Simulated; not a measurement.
# Er2Sr2Pd2S6, a composed functional: a self-consistent calculation at fixed positions

Program: an electronic-structure code (development build), plane waves with its own PAW datasets. The cell is a known structure type with other elements put in, at an estimated volume. It was generated, and needn't be a real material.

## Input

Lengths are in Å, energies in eV and positions fractional. Keys for the starting density, mixing and convergence are left out.

```yaml
crystal:
  lattice:
    - [3.99637, 0.0, 0.0]
    - [1.998185, -6.596568, 0.0]
    - [0.0, 0.0, -10.276503]
  atoms:
    - { symbol: Er, position: [0.0, 0.0, 0.0] }
    - { symbol: Er, position: [0.0, 0.0, 0.5] }
    - { symbol: Sr, position: [0.74764, 0.50472, 0.75] }
    - { symbol: Sr, position: [0.25236, 0.49528, 0.25] }
    - { symbol: Pd, position: [0.47116, 0.05768, 0.75] }
    - { symbol: Pd, position: [0.52884, 0.94232, 0.25] }
    - { symbol: S, position: [0.3642, 0.2716, 0.9342] }
    - { symbol: S, position: [0.6358, 0.7284, 0.4342] }
    - { symbol: S, position: [0.6358, 0.7284, 0.0658] }
    - { symbol: S, position: [0.3642, 0.2716, 0.5658] }
    - { symbol: S, position: [0.0755, 0.849, 0.75] }
    - { symbol: S, position: [0.9245, 0.151, 0.25] }
kpoints:
  mp_grid: { grid: [5, 3, 2], shift: [0.0, 0.5, 0.0] }
magnetization:
  spin_polarized: false
scf:
  occupations: { method: fermi_dirac }
  lower_state_search: "off"
hamiltonian:
  pseudopotentials: { kind: paw }
  xc: { exchange: { b88: 0.44, rpbe: 0.56 }, correlation: lyp }
basis:
  ecutwfc: 420
```

## Result

- Free energy: -50722.1621 eV per cell, -4226.8468 eV per atom (its zero depends on the PAW datasets)
- Energy extrapolated to zero smearing: -50721.5675 eV per cell
- Valence electrons: 136
- k-points at the start of the run: 16
- Spin: not polarised

Electrons near each atom are the smooth valence density's integral over a sphere (radii in Å: Er 1.40, Sr 1.40, Pd 1.40, S 1.32). The spheres may overlap, only waves up to 11 Å⁻¹ are summed, and the values aren't ionic charges.

| Atom | Electrons |
|---|---|
| Er 1 | 20.01 |
| Er 2 | 20.01 |
| Sr 3 | 7.98 |
| Sr 4 | 7.98 |
| Pd 5 | 17.48 |
| Pd 6 | 17.48 |
| S 7 | 5.43 |
| S 8 | 5.43 |
| S 9 | 5.43 |
| S 10 | 5.43 |
| S 11 | 5.50 |
| S 12 | 5.50 |

Long-wave Fourier components of the smooth valence density, as its integral over the cell times exp(-iG·r), in electrons:

| h k l | d, Å | Re | Im |
|---|---|---|---|
| 0 1 0 | 6.597 | 56.9 | 0.00 |
| 0 1 1 | 5.551 | 10.5 | 0.00 |
| 0 1 -1 | 5.551 | -10.5 | 0.00 |
| 0 0 2 | 5.138 | -4.52 | 0.00 |
| 0 1 2 | 4.054 | 14.2 | 0.00 |
| 0 1 -2 | 4.054 | 14.2 | 0.00 |
| 1 0 0 | 3.825 | 3.06 | 0.00 |
| 1 1 0 | 3.825 | 3.06 | 0.00 |
| 1 0 1 | 3.584 | 1.06 | 0.00 |
| 1 0 -1 | 3.584 | -1.06 | 0.00 |
| 1 1 1 | 3.584 | -1.06 | 0.00 |
| 1 1 -1 | 3.584 | 1.06 | 0.00 |
| 0 2 0 | 3.298 | 45.6 | 0.00 |
| 0 2 1 | 3.140 | 9.79 | 0.00 |

This state isn't known to be the ground state.
